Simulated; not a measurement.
# B, r2SCAN: a self-consistent calculation at fixed positions

Program: an electronic-structure code (development build), plane waves with its own PAW datasets. The system is an isolated atom, molecule or cluster in a periodic box.

## Input

Lengths are in Å, energies in eV and positions fractional. Keys for the starting density, mixing and convergence are left out.

```yaml
crystal:
  lattice:
    - [9.566596, 0.0, 0.0]
    - [0.0, 9.256554, 0.0]
    - [0.0, 0.0, 9.093483]
  atoms:
    - { symbol: B, position: [0.5, 0.5, 0.5], spin: 1.0 }
kpoints:
  mp_grid: { grid: [1, 1, 1], shift: [0.0, 0.0, 0.0] }
magnetization:
  spin_polarized: true
scf:
  occupations: { method: fermi_dirac }
hamiltonian:
  pseudopotentials: { kind: paw }
  xc: r2scan
basis:
  ecutwfc: 500
```

## Result

- Free energy: -150.3632 eV per cell, -150.3632 eV per atom (its zero depends on the PAW datasets)
- Energy extrapolated to zero smearing: -150.3619 eV per cell
- Valence electrons: 3
- k-points at the start of the run: 1 (the crystal's symmetry wasn't imposed)
- Spin: collinear
- Total spin moment of the cell: about 1.0 μB

Electrons near each atom are the smooth valence density's integral over a sphere (radii in Å: B 1.15). The spheres may overlap, only waves up to 11 Å⁻¹ are summed, and the values aren't ionic charges. The spin moments are the program's own, from other spheres that don't overlap.

| Atom | Electrons | Spin moment, μB |
|---|---|---|
| B 1 | 1.89 | 1.00 |

Long-wave Fourier components of the smooth valence density, as its integral over the cell times exp(-iG·r), in electrons:

| h k l | d, Å | Re | Im |
|---|---|---|---|
| 1 0 0 | 9.567 | -2.69 | 0.00 |
| 0 1 0 | 9.257 | -2.69 | 0.00 |
| 0 0 1 | 9.094 | -2.69 | 0.00 |
| 1 1 0 | 6.652 | 2.33 | 0.00 |
| 1 -1 0 | 6.652 | 2.51 | 0.00 |
| 1 0 1 | 6.591 | 2.50 | 0.00 |
| 1 0 -1 | 6.591 | 2.35 | 0.00 |
| 0 1 1 | 6.487 | 2.49 | 0.00 |
| 0 1 -1 | 6.487 | 2.36 | 0.00 |
| 1 1 1 | 5.369 | -2.24 | 0.00 |
| 1 1 -1 | 5.369 | -1.98 | 0.00 |
| 1 -1 1 | 5.369 | -2.28 | 0.00 |
| 1 -1 -1 | 5.369 | -2.26 | 0.00 |
| 2 0 0 | 4.783 | 1.97 | 0.00 |

This state isn't known to be the ground state.
